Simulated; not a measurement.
# Co2Se2, r2SCAN: a self-consistent calculation at fixed positions

Program: an electronic-structure code (development build), plane waves with its own PAW datasets. The cell is a known structure type with other elements put in, at an estimated volume. It was generated, and needn't be a real material.

## Input

Lengths are in Å, energies in eV and positions fractional. Keys for the starting density, mixing and convergence are left out.

```yaml
crystal:
  lattice:
    - [2.93688046, 2.93688046, 0.0]
    - [-2.93688046, 2.93688046, 0.0]
    - [0.0, 0.0, 5.87376093]
  atoms:
    - { symbol: Co, position: [0.0, 0.0, 0.0], spin: 3.0 }
    - { symbol: Co, position: [0.5, 0.5, 0.5], spin: -3.0 }
    - { symbol: Se, position: [0.5, 0.0, 0.25] }
    - { symbol: Se, position: [0.0, 0.5, 0.75] }
kpoints:
  mp_grid: { grid: [4, 4, 3], shift: [0.5, 0.5, 0.0] }
magnetization:
  spin_polarized: true
scf:
  occupations: { method: fermi_dirac, width: 0.0977 }
hamiltonian:
  pseudopotentials: { kind: paw }
  xc: r2scan
basis:
  ecutwfc: 500
```

## Result

- Free energy: -21220.0650 eV per cell, -5305.0163 eV per atom (its zero depends on the PAW datasets)
- Energy extrapolated to zero smearing: -21220.0645 eV per cell
- Valence electrons: 66
- k-points at the start of the run: 6
- Spin: collinear
- Total spin moment of the cell: about 0.0 μB

Electrons near each atom are the smooth valence density's integral over a sphere (radii in Å: Co 1.39, Se 1.40). The spheres may overlap, only waves up to 11 Å⁻¹ are summed, and the values aren't ionic charges. The spin moments are the program's own, from other spheres that don't overlap.

| Atom | Electrons | Spin moment, μB |
|---|---|---|
| Co 1 | 16.08 | 2.47 |
| Co 2 | 16.08 | -2.47 |
| Se 3 | 15.16 | 0.00 |
| Se 4 | 15.16 | 0.00 |

Long-wave Fourier components of the smooth valence density, as the integral over the cell of the density times exp(-iG·r), in electrons:

| h k l | d, Å | Re | Im |
|---|---|---|---|
| 0 1 1 | 3.391 | 26.3 | -23.5 |
| 0 1 -1 | 3.391 | 26.3 | 23.5 |
| 1 0 1 | 3.391 | 26.3 | 23.5 |
| 1 0 -1 | 3.391 | 26.3 | -23.5 |
| 0 0 2 | 2.937 | 3.22 | 0.00 |
| 1 1 0 | 2.937 | 3.22 | 0.00 |
| 1 -1 0 | 2.937 | 3.22 | 0.00 |
| 1 1 2 | 2.077 | 35.8 | 0.00 |
| 1 1 -2 | 2.077 | 35.8 | 0.00 |
| 1 -1 2 | 2.077 | 35.8 | 0.00 |
| 1 -1 -2 | 2.077 | 35.8 | 0.00 |
| 0 2 0 | 2.077 | 35.8 | 0.00 |
| 2 0 0 | 2.077 | 35.8 | 0.00 |
| 0 1 3 | 1.771 | 17.2 | 13.5 |

This state isn't known to be the ground state.
